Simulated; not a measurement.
# Pb4O2F2Cl2, PBE0: a self-consistent calculation at fixed positions

Program: an electronic-structure code (development build), plane waves with its own PAW datasets. The cell is strained, with displaced atoms. It was generated, and needn't be a real material.

## Input

Lengths are in Å, energies in eV and positions fractional. Keys for the starting density, mixing and convergence are left out.

```yaml
crystal:
  lattice:
    - [-5.598979, -0.002841, -0.016152]
    - [-0.002841, -5.927612, -0.021867]
    - [0.019126, 2.987776, 6.544831]
  atoms:
    - { symbol: Pb, position: [0.782065, 0.892724, 0.292114] }
    - { symbol: Pb, position: [0.220472, 0.392324, 0.295253] }
    - { symbol: Pb, position: [0.779313, 0.611006, 0.715113] }
    - { symbol: Pb, position: [0.230461, 0.101011, 0.70291] }
    - { symbol: O, position: [0.006302, 0.2451, 0.501803] }
    - { symbol: O, position: [0.989799, 0.754703, 0.49718] }
    - { symbol: F, position: [0.490835, 0.248322, 0.49932] }
    - { symbol: F, position: [0.497575, 0.749842, 0.500183] }
    - { symbol: Cl, position: [0.787479, 0.25597, 0.995907] }
    - { symbol: Cl, position: [0.221648, 0.741109, 0.990658] }
kpoints:
  mp_grid: { grid: [2, 2, 2], shift: [0, 0, 0] }
magnetization:
  spin_polarized: false
scf:
  occupations: { method: fermi_dirac }
hamiltonian:
  pseudopotentials: { kind: paw }
  xc: pbe0
basis:
  ecutwfc: 420
```

## Result

The hybrid ran on the mesh above. Its free energy and density were then corrected to a 3×4×3 mesh, by adding the change that a PBE run showed between the two meshes.

- Free energy: -52544.4787 eV per cell, -5254.4479 eV per atom (its zero depends on the PAW datasets)
- Valence electrons: 96
- k-points at the start of the run: 8
- Spin: not polarised

Electrons near each atom are the smooth valence density's integral over a sphere (radii in Å: Pb 1.40, O 0.95, F 0.96, Cl 1.28). The spheres may overlap, only waves up to 11 Å⁻¹ are summed, and the values aren't ionic charges.

| Atom | Electrons |
|---|---|
| Pb 1 | 11.81 |
| Pb 2 | 11.79 |
| Pb 3 | 11.76 |
| Pb 4 | 11.81 |
| O 5 | 5.64 |
| O 6 | 5.64 |
| F 7 | 6.72 |
| F 8 | 6.72 |
| Cl 9 | 6.20 |
| Cl 10 | 6.20 |

Long-wave Fourier components of the smooth valence density, as its integral over the cell times exp(-iG·r), in electrons:

| h k l | d, Å | Re | Im |
|---|---|---|---|
| 0 0 1 | 6.534 | -25.0 | 0.55 |
| 1 0 0 | 5.599 | 8.17 | -0.56 |
| 0 1 -1 | 5.413 | -0.84 | 0.31 |
| 0 1 0 | 5.383 | 0.32 | 0.49 |
| 1 0 -1 | 4.263 | 2.07 | 1.85 |
| 1 0 1 | 4.240 | 2.33 | 0.55 |
| 1 1 -1 | 3.898 | -11.8 | -0.28 |
| 1 -1 1 | 3.885 | 11.4 | -0.72 |
| 1 -1 0 | 3.883 | 14.1 | -0.31 |
| 1 1 0 | 3.878 | -14.3 | 0.12 |
| 0 1 -2 | 3.522 | 0.81 | 0.44 |
| 0 1 1 | 3.498 | -1.71 | 0.52 |
| 0 0 2 | 3.267 | 1.16 | 1.25 |
| 1 1 -2 | 2.988 | 34.0 | -0.58 |

This state isn't known to be the ground state.
